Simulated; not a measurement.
# BiNaF6, a composed functional: a self-consistent calculation at fixed positions

Program: an electronic-structure code (development build), plane waves with its own PAW datasets. The cell is strained, with displaced atoms. It was generated, and needn't be a real material.

## Input

Lengths are in Å, energies in eV and positions fractional. Keys for the starting density, mixing and convergence are left out.

```yaml
crystal:
  lattice:
    - [5.568167, -0.015396, -0.002892]
    - [-2.797417, 4.678219, -0.006112]
    - [0.006216, -3.121743, 5.054909]
  atoms:
    - { symbol: Bi, position: [0.989375, 0.00252, 0.004698] }
    - { symbol: Na, position: [0.520949, 0.028852, 0.516421] }
    - { symbol: F, position: [0.39612, 0.235, 0.262335] }
    - { symbol: F, position: [0.032362, 0.385156, 0.214239] }
    - { symbol: F, position: [0.837686, 0.868149, 0.236716] }
    - { symbol: F, position: [0.605547, 0.791202, 0.7683] }
    - { symbol: F, position: [0.98526, 0.578362, 0.796602] }
    - { symbol: F, position: [0.185066, 0.169897, 0.734532] }
kpoints:
  mp_grid: { grid: [4, 5, 4], shift: [0.0, 0.0, 0.5] }
magnetization:
  spin_polarized: false
scf:
  occupations: { method: fermi_dirac }
  lower_state_search: "off"
hamiltonian:
  pseudopotentials: { kind: paw }
  xc:
    exchange: { pbe: { weight: 1.0, kappa: 0.903, mu: 0.202 } }
    correlation: lyp
basis:
  ecutwfc: 420
```

## Result

- Free energy: -18686.3064 eV per cell, -2335.7883 eV per atom (its zero depends on the PAW datasets)
- Energy extrapolated to zero smearing: -18686.3064 eV per cell
- Valence electrons: 66
- k-points at the start of the run: 40
- Spin: not polarised

Electrons near each atom are the smooth valence density's integral over a sphere (radii in Å: Bi 1.40, Na 1.40, F 0.96). The spheres may overlap, only waves up to 11 Å⁻¹ are summed, and the values aren't ionic charges.

| Atom | Electrons |
|---|---|
| Bi 1 | 13.79 |
| Na 2 | 8.14 |
| F 3 | 6.66 |
| F 4 | 6.85 |
| F 5 | 6.78 |
| F 6 | 6.70 |
| F 7 | 6.65 |
| F 8 | 6.61 |

Long-wave Fourier components of the smooth valence density, as the integral over the cell of the density times exp(-iG·r), in electrons:

| h k l | d, Å | Re | Im |
|---|---|---|---|
| 0 0 1 | 5.050 | 6.89 | 0.38 |
| 1 -1 0 | 4.570 | 12.4 | 3.03 |
| 1 0 0 | 4.547 | 11.3 | 0.58 |
| 0 1 -1 | 4.467 | 9.61 | 3.71 |
| 1 -1 1 | 4.053 | 13.6 | -0.63 |
| 1 0 -1 | 4.042 | 18.4 | 3.00 |
| 0 1 0 | 3.970 | 16.1 | -3.68 |
| 1 -1 -1 | 2.971 | 13.0 | 4.87 |
| 1 0 1 | 2.963 | 18.1 | -0.47 |
| 0 1 -2 | 2.946 | 17.3 | 4.14 |
| 2 -1 0 | 2.784 | 1.15 | 1.22 |
| 1 -2 1 | 2.724 | 0.59 | 2.51 |
| 1 1 -1 | 2.711 | -0.61 | 1.89 |
| 1 -1 2 | 2.562 | -4.81 | -2.76 |

This state isn't known to be the ground state.
